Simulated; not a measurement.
# Th2H4, a composed functional: a self-consistent calculation at fixed positions

Program: an electronic-structure code (development build), plane waves with its own PAW datasets. The cell is strained, with displaced atoms. It was generated, and needn't be a real material.

## Input

Lengths are in Å, energies in eV and positions fractional. Keys for the starting density, mixing and convergence are left out.

```yaml
crystal:
  lattice:
    - [-0.017772, 4.035452, 4.847793]
    - [2.08955, -2.05693, 2.448609]
    - [2.03634, 2.021439, -2.434166]
  atoms:
    - { symbol: Th, position: [0.033853, 0.011367, 0.940242] }
    - { symbol: Th, position: [0.506861, 0.542416, 0.528035] }
    - { symbol: H, position: [0.337229, 0.90954, 0.094301] }
    - { symbol: H, position: [0.849311, 0.384744, 0.615907] }
    - { symbol: H, position: [0.096724, 0.645317, 0.36524] }
    - { symbol: H, position: [0.622118, 0.158978, 0.904592] }
kpoints:
  mp_grid: { grid: [3, 5, 5], shift: [0.5, 0.0, 0.5] }
magnetization:
  spin_polarized: false
scf:
  occupations: { method: fermi_dirac }
  lower_state_search: "off"
hamiltonian:
  pseudopotentials: { kind: paw }
  xc:
    exchange: { pbe: { weight: 1.0, kappa: 0.786, mu: 0.1592 } }
    correlation: pbe
basis:
  ecutwfc: 420
```

## Result

- Free energy: -26288.6252 eV per cell, -4381.4375 eV per atom (its zero depends on the PAW datasets)
- Energy extrapolated to zero smearing: -26288.5908 eV per cell
- Valence electrons: 28
- k-points at the start of the run: 38
- Spin: not polarised

Electrons near each atom are the smooth valence density's integral over a sphere (radii in Å: Th 1.40, H 0.66). The spheres may overlap, only waves up to 11 Å⁻¹ are summed, and the values aren't ionic charges.

| Atom | Electrons |
|---|---|
| Th 1 | 8.62 |
| Th 2 | 8.54 |
| H 3 | 0.73 |
| H 4 | 0.68 |
| H 5 | 0.70 |
| H 6 | 0.66 |

Long-wave Fourier components of the smooth valence density, as its integral over the cell times exp(-iG·r), in electrons:

| h k l | d, Å | Re | Im |
|---|---|---|---|
| 1 0 0 | 6.205 | -0.03 | -1.45 |
| 0 1 0 | 3.473 | 0.19 | 0.81 |
| 0 0 1 | 3.416 | -0.05 | 2.59 |
| 1 1 0 | 3.157 | 8.13 | -2.43 |
| 1 0 -1 | 3.136 | 7.26 | -1.73 |
| 0 1 -1 | 3.129 | 7.94 | -2.14 |
| 2 0 0 | 3.102 | 7.26 | -2.05 |
| 1 1 -1 | 3.021 | -0.88 | -1.99 |
| 1 -1 0 | 2.918 | 4.41 | -0.57 |
| 1 0 1 | 2.868 | 4.18 | -0.71 |
| 1 -1 1 | 2.611 | -0.31 | 0.35 |
| 2 1 -1 | 2.433 | 1.40 | -2.52 |
| 2 1 0 | 2.428 | -0.31 | -0.15 |
| 2 0 -1 | 2.428 | -0.68 | -1.73 |

This state isn't known to be the ground state.
